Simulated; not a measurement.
# Br4Be2, r2SCAN50: a self-consistent calculation at fixed positions

Program: an electronic-structure code (development build), plane waves with its own PAW datasets. The cell is strained, with displaced atoms. It was generated, and needn't be a real material.

## Input

Lengths are in Å, energies in eV and positions fractional. Keys for the starting density, mixing and convergence are left out.

```yaml
crystal:
  lattice:
    - [-0.187525, 0.205469, 5.606338]
    - [5.874298, -0.193045, -0.188405]
    - [2.850571, 4.951132, -2.704524]
  atoms:
    - { symbol: Br, position: [0.105036, 0.101756, 0.226487] }
    - { symbol: Br, position: [0.905594, 0.876649, 0.780484] }
    - { symbol: Br, position: [0.400418, 0.325772, 0.776078] }
    - { symbol: Br, position: [0.619504, 0.642494, 0.244348] }
    - { symbol: Be, position: [0.231135, 0.014831, 0.998862] }
    - { symbol: Be, position: [0.769857, 0.999903, 0.006871] }
kpoints:
  mp_grid: { grid: [2, 2, 2], shift: [0, 0, 0] }
magnetization:
  spin_polarized: false
scf:
  occupations: { method: fermi_dirac }
hamiltonian:
  pseudopotentials: { kind: paw }
  xc: r2scan50
basis:
  ecutwfc: 500
```

## Result

The hybrid ran on the mesh above. Its free energy and density were then corrected to a 4×4×4 mesh, by adding the change that an r2SCAN run showed between the two meshes.

- Free energy: -11360.5873 eV per cell, -1893.4312 eV per atom (its zero depends on the PAW datasets)
- Valence electrons: 32
- k-points at the start of the run: 8
- Spin: not polarised

Electrons near each atom are the smooth valence density's integral over a sphere (radii in Å: Br 1.40, Be 1.31). The spheres may overlap, only waves up to 11 Å⁻¹ are summed, and the values aren't ionic charges.

| Atom | Electrons |
|---|---|
| Br 1 | 6.26 |
| Br 2 | 6.19 |
| Br 3 | 6.15 |
| Br 4 | 6.10 |
| Be 5 | 2.06 |
| Be 6 | 1.98 |

Long-wave Fourier components of the smooth valence density, as its integral over the cell times exp(-iG·r), in electrons:

| h k l | d, Å | Re | Im |
|---|---|---|---|
| 0 1 0 | 5.233 | 4.48 | -0.07 |
| 0 0 1 | 5.132 | 5.12 | -0.17 |
| 1 0 0 | 5.060 | 0.64 | 0.26 |
| 0 1 1 | 4.951 | 4.97 | -0.02 |
| 1 0 -1 | 4.767 | 0.17 | -0.14 |
| 1 -1 -1 | 4.173 | -0.73 | 0.14 |
| 1 1 0 | 3.923 | 1.15 | 0.01 |
| 1 -1 0 | 3.406 | 13.9 | -1.79 |
| 1 1 1 | 3.127 | -11.6 | 0.08 |
| 1 1 -1 | 3.107 | 12.0 | 0.94 |
| 1 -1 -2 | 3.092 | -11.7 | 0.56 |
| 0 1 -1 | 3.040 | 0.10 | -0.55 |
| 1 0 1 | 3.014 | 0.87 | -0.31 |
| 0 2 1 | 2.928 | -9.30 | -1.38 |

This state isn't known to be the ground state.
